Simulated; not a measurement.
# AuCd, a composed functional: a self-consistent calculation at fixed positions

Program: an electronic-structure code (development build), plane waves with its own PAW datasets. The cell is a known structure type with other elements put in, at an estimated volume. It was generated, and needn't be a real material.

## Input

Lengths are in Å, energies in eV and positions fractional. Keys for the starting density, mixing and convergence are left out.

```yaml
crystal:
  lattice:
    - [3.292496, 0.0, 0.0]
    - [0.0, 3.292496, 0.0]
    - [0.0, 0.0, 3.292496]
  atoms:
    - { symbol: Au, position: [0.0, 0.0, 0.0] }
    - { symbol: Cd, position: [0.5, 0.5, 0.5] }
kpoints:
  mp_grid: { grid: [4, 4, 4], shift: [0, 0, 0] }
magnetization:
  spin_polarized: false
scf:
  occupations: { method: fermi_dirac }
hamiltonian:
  pseudopotentials: { kind: paw }
  xc: { exchange: pbe, correlation: pbe, exx: { coeff: 0.388 } }
basis:
  ecutwfc: 420
```

## Result

The hybrid ran on the mesh above. Its free energy and density were then corrected to a 6×6×6 mesh, by adding the change that a PBE run showed between the two meshes.

- Free energy: -21409.0727 eV per cell, -10704.5364 eV per atom (its zero depends on the PAW datasets)
- Valence electrons: 39
- k-points at the start of the run: 10
- Spin: not polarised

Electrons near each atom are the smooth valence density's integral over a sphere (radii in Å: Au 1.40, Cd 1.40). The spheres may overlap, only waves up to 11 Å⁻¹ are summed, and the values aren't ionic charges.

| Atom | Electrons |
|---|---|
| Au 1 | 17.90 |
| Cd 2 | 18.83 |

Long-wave Fourier components of the smooth valence density, as its integral over the cell times exp(-iG·r), in electrons:

| h k l | d, Å | Re | Im |
|---|---|---|---|
| 0 0 1 | 3.292 | -1.60 | 0.00 |
| 0 1 0 | 3.292 | -1.60 | 0.00 |
| 1 0 0 | 3.292 | -1.60 | 0.00 |
| 0 1 1 | 2.328 | 19.8 | 0.00 |
| 0 1 -1 | 2.328 | 19.8 | 0.00 |
| 1 0 1 | 2.328 | 19.8 | 0.00 |
| 1 0 -1 | 2.328 | 19.8 | 0.00 |
| 1 1 0 | 2.328 | 19.8 | 0.00 |
| 1 -1 0 | 2.328 | 19.8 | 0.00 |
| 1 1 1 | 1.901 | -2.24 | 0.00 |
| 1 1 -1 | 1.901 | -2.24 | 0.00 |
| 1 -1 1 | 1.901 | -2.24 | 0.00 |
| 1 -1 -1 | 1.901 | -2.24 | 0.00 |
| 0 0 2 | 1.646 | 11.8 | 0.00 |

This state isn't known to be the ground state.
